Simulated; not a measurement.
# SSe3CrNb2, r2SCAN: a self-consistent calculation at fixed positions

Program: an electronic-structure code (development build), plane waves with its own PAW datasets. The cell is a crystal's, with a point defect. It was generated, and needn't be a real material.

## Input

Lengths are in Å, energies in eV and positions fractional. Keys for the starting density, mixing and convergence are left out.

```yaml
crystal:
  lattice:
    - [-0.008607, 3.39007, -0.084005]
    - [3.667325, -1.837463, 5.283329]
    - [2.902251, 0.125082, -5.313361]
  atoms:
    - { symbol: S, position: [0.633795, 0.26983, 0.975683] }
    - { symbol: Se, position: [0.36519, 0.722762, 0.025029] }
    - { symbol: Cr, position: [0.997875, 0.009754, 0.003246] }
    - { symbol: Se, position: [0.868727, 0.799142, 0.549205] }
    - { symbol: Se, position: [0.103613, 0.201305, 0.444936] }
    - { symbol: Nb, position: [0.2482, 0.513628, 0.306405] }
    - { symbol: Nb, position: [0.730527, 0.490739, 0.6889] }
kpoints:
  mp_grid: { grid: [6, 3, 4], shift: [0.0, 0.0, 0.0] }
magnetization:
  spin_polarized: false
scf:
  occupations: { method: fermi_dirac }
  lower_state_search: "off"
hamiltonian:
  pseudopotentials: { kind: paw }
  xc: r2scan
basis:
  ecutwfc: 500
```

## Result

- Free energy: -29854.7295 eV per cell, -4264.9614 eV per atom (its zero depends on the PAW datasets)
- Energy extrapolated to zero smearing: -29854.6490 eV per cell
- Valence electrons: 94
- k-points at the start of the run: 38
- Spin: not polarised

Electrons near each atom are the smooth valence density's integral over a sphere (radii in Å: S 1.32, Se 1.40, Cr 1.40, Nb 1.40). The spheres may overlap, only waves up to 11 Å⁻¹ are summed, and the values aren't ionic charges.

| Atom | Electrons |
|---|---|
| S 1 | 5.55 |
| Se 2 | 15.42 |
| Cr 3 | 13.58 |
| Se 4 | 15.52 |
| Se 5 | 15.52 |
| Nb 6 | 11.74 |
| Nb 7 | 11.74 |

Long-wave Fourier components of the smooth valence density, as its integral over the cell times exp(-iG·r), in electrons:

| h k l | d, Å | Re | Im |
|---|---|---|---|
| 0 1 0 | 5.726 | -3.31 | 8.75 |
| 0 0 1 | 5.421 | -3.53 | -2.33 |
| 0 1 -1 | 5.276 | 13.0 | 8.06 |
| 0 1 1 | 3.277 | 2.60 | 7.45 |
| 1 -1 0 | 3.273 | 20.3 | 9.18 |
| 1 0 0 | 3.223 | 16.2 | -4.81 |
| 0 2 -1 | 3.181 | 15.5 | -5.62 |
| 0 1 -2 | 3.024 | 6.38 | 6.92 |
| 1 -1 1 | 3.009 | 1.07 | 7.47 |
| 1 0 -1 | 2.903 | 4.26 | -6.66 |
| 0 2 0 | 2.863 | -7.91 | -4.41 |
| 0 0 2 | 2.711 | 27.7 | -2.53 |
| 1 -2 1 | 2.674 | 19.1 | 3.41 |
| 1 0 1 | 2.654 | -29.6 | -7.92 |

This state isn't known to be the ground state.
